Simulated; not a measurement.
# SrBi2O6, PBE with spin-orbit coupling: a self-consistent calculation at fixed positions

Program: an electronic-structure code (development build), plane waves with its own PAW datasets. The cell is strained, with displaced atoms. It was generated, and needn't be a real material.

## Input

Lengths are in Å, energies in eV and positions fractional. Keys for the starting density, mixing and convergence are left out.

```yaml
crystal:
  lattice:
    - [2.708295, 4.652995, 0.052452]
    - [-2.668828, 4.630209, 0.005855]
    - [0.044909, 0.032445, 5.208944]
  atoms:
    - { symbol: Sr, position: [0.006046, 0.959425, 0.978519] }
    - { symbol: Bi, position: [0.349492, 0.336905, 0.508794] }
    - { symbol: Bi, position: [0.668056, 0.650884, 0.503142] }
    - { symbol: O, position: [0.608058, 0.389902, 0.278693] }
    - { symbol: O, position: [0.997465, 0.628522, 0.299331] }
    - { symbol: O, position: [0.38818, 0.96772, 0.311064] }
    - { symbol: O, position: [0.004262, 0.410632, 0.72965] }
    - { symbol: O, position: [0.368025, 0.642601, 0.759948] }
    - { symbol: O, position: [0.631086, 0.956252, 0.718841] }
kpoints:
  mp_grid: { grid: [4, 4, 4], shift: [0.0, 0.5, 0.0] }
magnetization:
  noncollinear: true
  spin_orbit: true
scf:
  occupations: { method: cold, width: 0.0251 }
hamiltonian:
  pseudopotentials: { kind: paw_fr }
  xc: pbe
basis:
  ecutwfc: 420
```

## Result

- Free energy: -31819.6266 eV per cell, -3535.5141 eV per atom (its zero depends on the PAW datasets)
- Energy extrapolated to zero smearing: -31819.6266 eV per cell
- Valence electrons: 76
- k-points at the start of the run: 32
- Spin: spinor wavefunctions, with every site's spin moment under 0.01 μB

Electrons near each atom are the smooth valence density's integral over a sphere (radii in Å: Sr 1.40, Bi 1.40, O 0.95). The spheres may overlap, only waves up to 11 Å⁻¹ are summed, and the values aren't ionic charges.

| Atom | Electrons |
|---|---|
| Sr 1 | 8.16 |
| Bi 2 | 13.41 |
| Bi 3 | 13.98 |
| O 4 | 5.79 |
| O 5 | 5.76 |
| O 6 | 5.77 |
| O 7 | 5.74 |
| O 8 | 5.73 |
| O 9 | 5.79 |

Long-wave Fourier components of the smooth valence density, as its integral over the cell times exp(-iG·r), in electrons:

| h k l | d, Å | Re | Im |
|---|---|---|---|
| 0 0 1 | 5.208 | -21.9 | 2.47 |
| 1 0 0 | 4.669 | -9.70 | 0.15 |
| 1 1 0 | 4.641 | -7.78 | 0.99 |
| 0 1 0 | 4.636 | -10.6 | 5.72 |
| 1 0 1 | 3.514 | 16.2 | 0.13 |
| 1 1 1 | 3.486 | 15.1 | -0.44 |
| 0 1 -1 | 3.478 | 15.6 | 0.86 |
| 0 1 1 | 3.448 | 13.0 | 1.41 |
| 1 1 -1 | 3.444 | 15.6 | 2.87 |
| 1 0 -1 | 3.441 | 14.6 | -2.17 |
| 2 1 0 | 2.691 | 5.29 | 0.43 |
| 1 -1 0 | 2.688 | 5.91 | -1.44 |
| 1 2 0 | 2.672 | 7.42 | -0.20 |
| 0 0 2 | 2.604 | -4.59 | 4.55 |

This state isn't known to be the ground state.
